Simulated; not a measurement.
# Si4Mn3, a composed functional: a self-consistent calculation at fixed positions

Program: an electronic-structure code (development build), plane waves with its own PAW datasets. The cell is a known structure type with other elements put in, at an estimated volume. It was generated, and needn't be a real material.

## Input

Lengths are in Å, energies in eV and positions fractional. Keys for the starting density, mixing and convergence are left out.

```yaml
crystal:
  lattice:
    - [0.0, 0.0, 3.43149794]
    - [3.51496703, 0.0, 0.0]
    - [1.75748302, 7.45423312, -1.71574847]
  atoms:
    - { symbol: Si, position: [0.943, 0.557, 0.886] }
    - { symbol: Si, position: [0.057, 0.443, 0.114] }
    - { symbol: Mn, position: [0.186, 0.814, 0.372] }
    - { symbol: Mn, position: [0.814, 0.186, 0.628] }
    - { symbol: Si, position: [0.371, 0.629, 0.742] }
    - { symbol: Si, position: [0.629, 0.371, 0.258] }
    - { symbol: Mn, position: [0.5, 0.0, 0.0] }
kpoints:
  mp_grid: { grid: [5, 5, 3], shift: [0.0, 0.0, 0.5] }
magnetization:
  spin_polarized: false
scf:
  occupations: { method: fermi_dirac }
  lower_state_search: "off"
hamiltonian:
  pseudopotentials: { kind: paw }
  xc: { exchange: r2scan, correlation: pbe }
basis:
  ecutwfc: 500
```

## Result

- Free energy: -14254.1489 eV per cell, -2036.3070 eV per atom (its zero depends on the PAW datasets)
- Energy extrapolated to zero smearing: -14253.9555 eV per cell
- Valence electrons: 61
- k-points at the start of the run: 38
- Spin: not polarised

Electrons near each atom are the smooth valence density's integral over a sphere (radii in Å: Si 1.40, Mn 1.40). The spheres may overlap, only waves up to 11 Å⁻¹ are summed, and the values aren't ionic charges.

| Atom | Electrons |
|---|---|
| Si 1 | 5.09 |
| Si 2 | 5.09 |
| Mn 3 | 14.40 |
| Mn 4 | 14.40 |
| Si 5 | 4.24 |
| Si 6 | 4.24 |
| Mn 7 | 14.81 |

Long-wave Fourier components of the smooth valence density, as its integral over the cell times exp(-iG·r), in electrons:

| h k l | d, Å | Re | Im |
|---|---|---|---|
| 0 0 1 | 7.454 | -0.81 | 0.00 |
| 0 0 2 | 3.727 | 7.88 | 0.00 |
| 0 1 0 | 3.421 | 14.9 | 0.00 |
| 0 1 1 | 3.421 | 14.9 | 0.00 |
| 1 0 0 | 3.344 | -1.62 | 0.00 |
| 1 0 -1 | 3.344 | -1.62 | 0.00 |
| 0 1 2 | 2.870 | -8.37 | 0.00 |
| 0 1 -1 | 2.870 | -8.37 | 0.00 |
| 1 0 1 | 2.824 | -26.5 | 0.00 |
| 1 0 -2 | 2.824 | -26.5 | 0.00 |
| 0 0 3 | 2.485 | 22.4 | 0.00 |
| 1 1 0 | 2.455 | 8.84 | 0.00 |
| 1 -1 -1 | 2.455 | 8.84 | 0.00 |
| 1 1 -1 | 2.332 | -21.3 | 0.00 |

This state isn't known to be the ground state.
